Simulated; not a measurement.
# F6FeNb, PBE: a self-consistent calculation at fixed positions

Program: an electronic-structure code (development build), plane waves with its own PAW datasets. The cell is strained, with displaced atoms. It was generated, and needn't be a real material.

## Input

Lengths are in Å, energies in eV and positions fractional. Keys for the starting density, mixing and convergence are left out.

```yaml
crystal:
  lattice:
    - [2.637963, 4.575169, 0.001113]
    - [-2.654301, 4.584602, -0.008666]
    - [0.013994, -3.057069, 4.630011]
  atoms:
    - { symbol: F, position: [0.35962, 0.149239, 0.276737] }
    - { symbol: F, position: [0.779183, 0.349572, 0.329843] }
    - { symbol: F, position: [0.123824, 0.724532, 0.240731] }
    - { symbol: F, position: [0.622459, 0.838891, 0.724374] }
    - { symbol: F, position: [0.268326, 0.634639, 0.746499] }
    - { symbol: F, position: [0.84577, 0.300968, 0.743807] }
    - { symbol: Fe, position: [0.968512, 0.958831, 0.985702] }
    - { symbol: Nb, position: [0.49531, 0.54223, 0.541945] }
kpoints:
  mp_grid: { grid: [4, 4, 4], shift: [0.0, 0.5, 0.5] }
magnetization:
  spin_polarized: false
scf:
  occupations: { method: fermi_dirac }
  lower_state_search: "off"
hamiltonian:
  pseudopotentials: { kind: paw }
  xc: pbe
basis:
  ecutwfc: 420
```

## Result

- Free energy: -13882.7104 eV per cell, -1735.3388 eV per atom (its zero depends on the PAW datasets)
- Energy extrapolated to zero smearing: -13882.6061 eV per cell
- Valence electrons: 71
- k-points at the start of the run: 32
- Spin: not polarised

Electrons near each atom are the smooth valence density's integral over a sphere (radii in Å: F 0.96, Fe 1.40, Nb 1.40). The spheres may overlap, only waves up to 11 Å⁻¹ are summed, and the values aren't ionic charges.

| Atom | Electrons |
|---|---|
| F 1 | 6.69 |
| F 2 | 6.76 |
| F 3 | 6.74 |
| F 4 | 6.95 |
| F 5 | 6.83 |
| F 6 | 6.78 |
| Fe 7 | 15.58 |
| Nb 8 | 13.19 |

Long-wave Fourier components of the smooth valence density, as its integral over the cell times exp(-iG·r), in electrons:

| h k l | d, Å | Re | Im |
|---|---|---|---|
| 0 0 1 | 4.628 | -0.60 | 4.15 |
| 0 1 0 | 4.352 | 0.46 | 5.67 |
| 1 1 -1 | 4.351 | -0.99 | 5.53 |
| 1 0 0 | 4.348 | 4.12 | 2.54 |
| 0 1 -1 | 3.835 | 28.4 | 7.26 |
| 1 1 0 | 3.820 | 23.6 | 1.78 |
| 1 0 -1 | 3.816 | 28.1 | 3.61 |
| 1 1 -2 | 2.768 | 10.7 | 2.52 |
| 1 0 1 | 2.768 | 11.4 | -3.56 |
| 0 1 1 | 2.763 | 10.1 | 1.16 |
| 1 2 -1 | 2.649 | 6.37 | 4.98 |
| 1 -1 0 | 2.646 | 1.53 | 1.01 |
| 2 1 -1 | 2.641 | -2.26 | 4.97 |
| 0 1 -2 | 2.380 | 0.79 | -0.59 |

This state isn't known to be the ground state.
